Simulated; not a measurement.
# BPt3La, PBE: a self-consistent calculation at fixed positions

Program: an electronic-structure code (development build), plane waves with its own PAW datasets. The cell is a known structure type with other elements put in, at an estimated volume. It was generated, and needn't be a real material.

## Input

Lengths are in Å, energies in eV and positions fractional. Keys for the starting density, mixing and convergence are left out.

```yaml
crystal:
  lattice:
    - [4.248571, 0.0, 0.0]
    - [0.0, 4.248571, 0.0]
    - [0.0, 0.0, 4.248571]
  atoms:
    - { symbol: B, position: [0.5, 0.5, 0.5] }
    - { symbol: Pt, position: [0.0, 0.5, 0.5] }
    - { symbol: Pt, position: [0.5, 0.0, 0.5] }
    - { symbol: Pt, position: [0.5, 0.5, 0.0] }
    - { symbol: La, position: [0.0, 0.0, 0.0] }
kpoints:
  mp_grid: { grid: [4, 4, 4], shift: [0.5, 0.5, 0.5] }
magnetization:
  spin_polarized: false
scf:
  occupations: { method: cold, width: 0.0342 }
  lower_state_search: "off"
hamiltonian:
  pseudopotentials: { kind: paw }
  xc: pbe
basis:
  ecutwfc: 420
```

## Result

- Free energy: -43977.6440 eV per cell, -8795.5288 eV per atom (its zero depends on the PAW datasets)
- Energy extrapolated to zero smearing: -43977.6426 eV per cell
- Valence electrons: 68
- k-points at the start of the run: 4
- Spin: not polarised

Electrons near each atom are the smooth valence density's integral over a sphere (radii in Å: B 1.15, Pt 1.40, La 1.40). The spheres may overlap, only waves up to 11 Å⁻¹ are summed, and the values aren't ionic charges.

| Atom | Electrons |
|---|---|
| B 1 | 3.47 |
| Pt 2 | 17.29 |
| Pt 3 | 17.29 |
| Pt 4 | 17.29 |
| La 5 | 8.43 |

Long-wave Fourier components of the smooth valence density, as the integral over the cell of the density times exp(-iG·r), in electrons:

| h k l | d, Å | Re | Im |
|---|---|---|---|
| 0 0 1 | 4.249 | -9.42 | 0.00 |
| 0 1 0 | 4.249 | -9.42 | 0.00 |
| 1 0 0 | 4.249 | -9.42 | 0.00 |
| 0 1 1 | 3.004 | -5.55 | 0.00 |
| 0 1 -1 | 3.004 | -5.55 | 0.00 |
| 1 0 1 | 3.004 | -5.55 | 0.00 |
| 1 0 -1 | 3.004 | -5.55 | 0.00 |
| 1 1 0 | 3.004 | -5.55 | 0.00 |
| 1 -1 0 | 3.004 | -5.55 | 0.00 |
| 1 1 1 | 2.453 | 27.8 | 0.00 |
| 1 1 -1 | 2.453 | 27.8 | 0.00 |
| 1 -1 1 | 2.453 | 27.8 | 0.00 |
| 1 -1 -1 | 2.453 | 27.8 | 0.00 |
| 0 0 2 | 2.124 | 23.5 | 0.00 |

This state isn't known to be the ground state.
